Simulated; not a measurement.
# LuBi2O4Br, HSE06: a self-consistent calculation at fixed positions

Program: an electronic-structure code (development build), plane waves with its own PAW datasets. The cell is strained, with displaced atoms. It was generated, and needn't be a real material.

## Input

Lengths are in Å, energies in eV and positions fractional. Keys for the starting density, mixing and convergence are left out.

```yaml
crystal:
  lattice:
    - [3.70954, 0.007353, 0.059846]
    - [0.007353, 3.776582, -0.010757]
    - [0.142104, -0.025542, 9.19365]
  atoms:
    - { symbol: Lu, position: [0.999743, 0.011448, 0.999087] }
    - { symbol: Bi, position: [0.509622, 0.49479, 0.731164] }
    - { symbol: Bi, position: [0.510191, 0.502041, 0.267744] }
    - { symbol: O, position: [0.491635, 0.996597, 0.853367] }
    - { symbol: O, position: [0.99987, 0.499988, 0.853112] }
    - { symbol: O, position: [0.50343, 0.999291, 0.152516] }
    - { symbol: O, position: [0.006474, 0.523799, 0.141905] }
    - { symbol: Br, position: [0.992257, 0.005243, 0.502603] }
kpoints:
  mp_grid: { grid: [4, 3, 1], shift: [0, 0, 0] }
magnetization:
  spin_polarized: false
scf:
  occupations: { method: fermi_dirac }
hamiltonian:
  pseudopotentials: { kind: paw }
  xc: hse06
basis:
  ecutwfc: 420
```

## Result

The hybrid ran on the mesh above. Its free energy and density were then corrected to a 5×5×2 mesh, by adding the change that a PBE run showed between the two meshes.

- Free energy: -44592.0561 eV per cell, -5574.0070 eV per atom (its zero depends on the PAW datasets)
- Valence electrons: 86
- k-points at the start of the run: 7
- Spin: not polarised

Electrons near each atom are the smooth valence density's integral over a sphere (radii in Å: Lu 1.40, Bi 1.40, O 0.95, Br 1.40). The spheres may overlap, only waves up to 11 Å⁻¹ are summed, and the values aren't ionic charges.

| Atom | Electrons |
|---|---|
| Lu 1 | 23.03 |
| Bi 2 | 12.83 |
| Bi 3 | 12.84 |
| O 4 | 5.80 |
| O 5 | 5.80 |
| O 6 | 5.80 |
| O 7 | 5.79 |
| Br 8 | 6.13 |

Long-wave Fourier components of the smooth valence density, as its integral over the cell times exp(-iG·r), in electrons:

| h k l | d, Å | Re | Im |
|---|---|---|---|
| 0 0 1 | 9.190 | 28.2 | 0.22 |
| 0 0 2 | 4.595 | -1.47 | -0.03 |
| 0 1 0 | 3.776 | 4.24 | -0.82 |
| 1 0 0 | 3.708 | 4.27 | 1.03 |
| 0 1 -1 | 3.500 | 16.0 | -0.58 |
| 0 1 1 | 3.486 | 17.8 | -0.73 |
| 1 0 1 | 3.477 | 17.6 | -0.11 |
| 1 0 -1 | 3.402 | 17.2 | -0.87 |
| 0 0 3 | 3.063 | 2.73 | 0.60 |
| 1 0 2 | 2.931 | 35.4 | -0.64 |
| 0 1 -2 | 2.926 | 33.5 | -1.66 |
| 0 1 2 | 2.909 | 34.3 | -1.01 |
| 1 0 -2 | 2.842 | 34.0 | -0.70 |
| 1 1 0 | 2.651 | 15.1 | -1.24 |

This state isn't known to be the ground state.
